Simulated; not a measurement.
# Gd2Pd2K2O6, PBE: a self-consistent calculation at fixed positions

Program: an electronic-structure code (development build), plane waves with its own PAW datasets. The cell is strained, with displaced atoms. It was generated, and needn't be a real material.

## Input

Lengths are in Å, energies in eV and positions fractional. Keys for the starting density, mixing and convergence are left out.

```yaml
crystal:
  lattice:
    - [-0.002688, 3.927439, -0.013245]
    - [6.527278, -1.968196, -0.002287]
    - [1.837978, 0.022766, -7.12161]
  atoms:
    - { symbol: Gd, position: [0.650482, 0.304668, 0.909054] }
    - { symbol: Gd, position: [0.356139, 0.712025, 0.066355] }
    - { symbol: Pd, position: [0.97893, 0.007395, 0.226552] }
    - { symbol: Pd, position: [0.003154, 0.994761, 0.773903] }
    - { symbol: K, position: [0.353465, 0.706525, 0.551535] }
    - { symbol: K, position: [0.647027, 0.283052, 0.44767] }
    - { symbol: O, position: [0.838206, 0.668899, 0.872403] }
    - { symbol: O, position: [0.16378, 0.335855, 0.136248] }
    - { symbol: O, position: [0.499923, 0.983071, 0.796956] }
    - { symbol: O, position: [0.50795, 0.02368, 0.200703] }
    - { symbol: O, position: [0.170124, 0.302226, 0.724645] }
    - { symbol: O, position: [0.864375, 0.68425, 0.267803] }
kpoints:
  mp_grid: { grid: [5, 3, 3], shift: [0.0, 0.0, 0.0] }
magnetization:
  spin_polarized: false
scf:
  occupations: { method: fermi_dirac }
  lower_state_search: "off"
hamiltonian:
  pseudopotentials: { kind: paw }
  xc: pbe
basis:
  ecutwfc: 420
```

## Result

- Free energy: -39083.2851 eV per cell, -3256.9404 eV per atom (its zero depends on the PAW datasets)
- Energy extrapolated to zero smearing: -39082.4880 eV per cell
- Valence electrons: 126
- k-points at the start of the run: 23
- Spin: not polarised

Electrons near each atom are the smooth valence density's integral over a sphere (radii in Å: Gd 1.40, Pd 1.40, K 1.40, O 0.95). The spheres may overlap, only waves up to 11 Å⁻¹ are summed, and the values aren't ionic charges.

| Atom | Electrons |
|---|---|
| Gd 1 | 15.84 |
| Gd 2 | 15.86 |
| Pd 3 | 17.68 |
| Pd 4 | 17.81 |
| K 5 | 7.89 |
| K 6 | 7.90 |
| O 7 | 5.63 |
| O 8 | 5.58 |
| O 9 | 5.74 |
| O 10 | 5.72 |
| O 11 | 5.67 |
| O 12 | 5.60 |

Long-wave Fourier components of the smooth valence density, as its integral over the cell times exp(-iG·r), in electrons:

| h k l | d, Å | Re | Im |
|---|---|---|---|
| 0 0 1 | 7.119 | 27.6 | 1.84 |
| 0 1 0 | 6.317 | 21.1 | -0.21 |
| 0 1 1 | 5.454 | 9.94 | 1.26 |
| 0 1 -1 | 4.227 | -8.07 | 2.31 |
| 1 -1 0 | 3.753 | 4.77 | 0.68 |
| 1 0 0 | 3.747 | 5.53 | 1.42 |
| 0 0 2 | 3.559 | -21.0 | 1.64 |
| 0 1 2 | 3.500 | -20.7 | 2.65 |
| 1 0 1 | 3.432 | -4.32 | -1.35 |
| 1 -1 -1 | 3.418 | -8.50 | -0.71 |
| 1 -1 1 | 3.231 | 3.98 | 0.82 |
| 1 0 -1 | 3.210 | -0.37 | 1.83 |
| 0 2 1 | 3.200 | -11.9 | 0.53 |
| 0 2 0 | 3.158 | -6.18 | 0.20 |

This state isn't known to be the ground state.
